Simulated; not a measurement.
# Ga2Na6, ωPBEh: a self-consistent calculation at fixed positions

Program: an electronic-structure code (development build), plane waves with its own PAW datasets. The cell is a known structure type with other elements put in, then strained and with its atoms displaced. It was generated, and needn't be a real material.

## Input

Lengths are in Å, energies in eV and positions fractional. Keys for the starting density, mixing and convergence are left out.

```yaml
crystal:
  lattice:
    - [5.11625, 0.014536, 0.067143]
    - [-2.545536, 4.350866, -0.054361]
    - [0.118529, -0.042378, 8.941026]
  atoms:
    - { symbol: Ga, position: [0.290124, 0.625876, 0.251539] }
    - { symbol: Ga, position: [0.570187, 0.318733, 0.751696] }
    - { symbol: Na, position: [0.071394, 0.044821, 0.266444] }
    - { symbol: Na, position: [0.06168, 0.000826, 0.741148] }
    - { symbol: Na, position: [0.384553, 0.643619, 0.582812] }
    - { symbol: Na, position: [0.710035, 0.351564, 0.073469] }
    - { symbol: Na, position: [0.28469, 0.6647, 0.915784] }
    - { symbol: Na, position: [0.739848, 0.36303, 0.416079] }
kpoints:
  mp_grid: { grid: [3, 3, 1], shift: [0, 0, 0] }
magnetization:
  spin_polarized: false
scf:
  occupations: { method: fermi_dirac, width: 0.09 }
hamiltonian:
  pseudopotentials: { kind: paw }
  xc: wpbeh
basis:
  ecutwfc: 420
```

## Result

The hybrid ran on the mesh above. Its free energy and density were then corrected to a 4×4×2 mesh, by adding the change that a PBE run showed between the two meshes.

- Free energy: -16487.0011 eV per cell, -2060.8751 eV per atom (its zero depends on the PAW datasets)
- Valence electrons: 80
- k-points at the start of the run: 5
- Spin: not polarised

Electrons near each atom are the smooth valence density's integral over a sphere (radii in Å: Ga 1.40, Na 1.40). The spheres may overlap, only waves up to 11 Å⁻¹ are summed, and the values aren't ionic charges.

| Atom | Electrons |
|---|---|
| Ga 1 | 11.83 |
| Ga 2 | 11.88 |
| Na 3 | 8.41 |
| Na 4 | 8.49 |
| Na 5 | 8.37 |
| Na 6 | 8.31 |
| Na 7 | 8.34 |
| Na 8 | 8.34 |

Long-wave Fourier components of the smooth valence density, as its integral over the cell times exp(-iG·r), in electrons:

| h k l | d, Å | Re | Im |
|---|---|---|---|
| 0 0 1 | 8.938 | -1.12 | 0.49 |
| 0 0 2 | 4.469 | -20.9 | 1.77 |
| 1 0 0 | 4.423 | -8.39 | -9.57 |
| 1 -1 0 | 4.400 | -7.25 | -4.04 |
| 0 1 0 | 4.358 | -15.2 | -3.65 |
| 1 0 1 | 3.993 | -0.96 | -10.4 |
| 1 -1 1 | 3.991 | 4.60 | 4.04 |
| 1 0 -1 | 3.936 | 3.02 | 7.82 |
| 0 1 -1 | 3.932 | -3.47 | -3.45 |
| 1 -1 -1 | 3.905 | -14.3 | -9.16 |
| 0 1 1 | 3.902 | 3.13 | 3.48 |
| 1 -1 2 | 3.180 | -13.8 | 0.89 |
| 1 0 2 | 3.172 | -4.37 | 16.6 |
| 0 1 -2 | 3.135 | -11.1 | 3.05 |

This state isn't known to be the ground state.
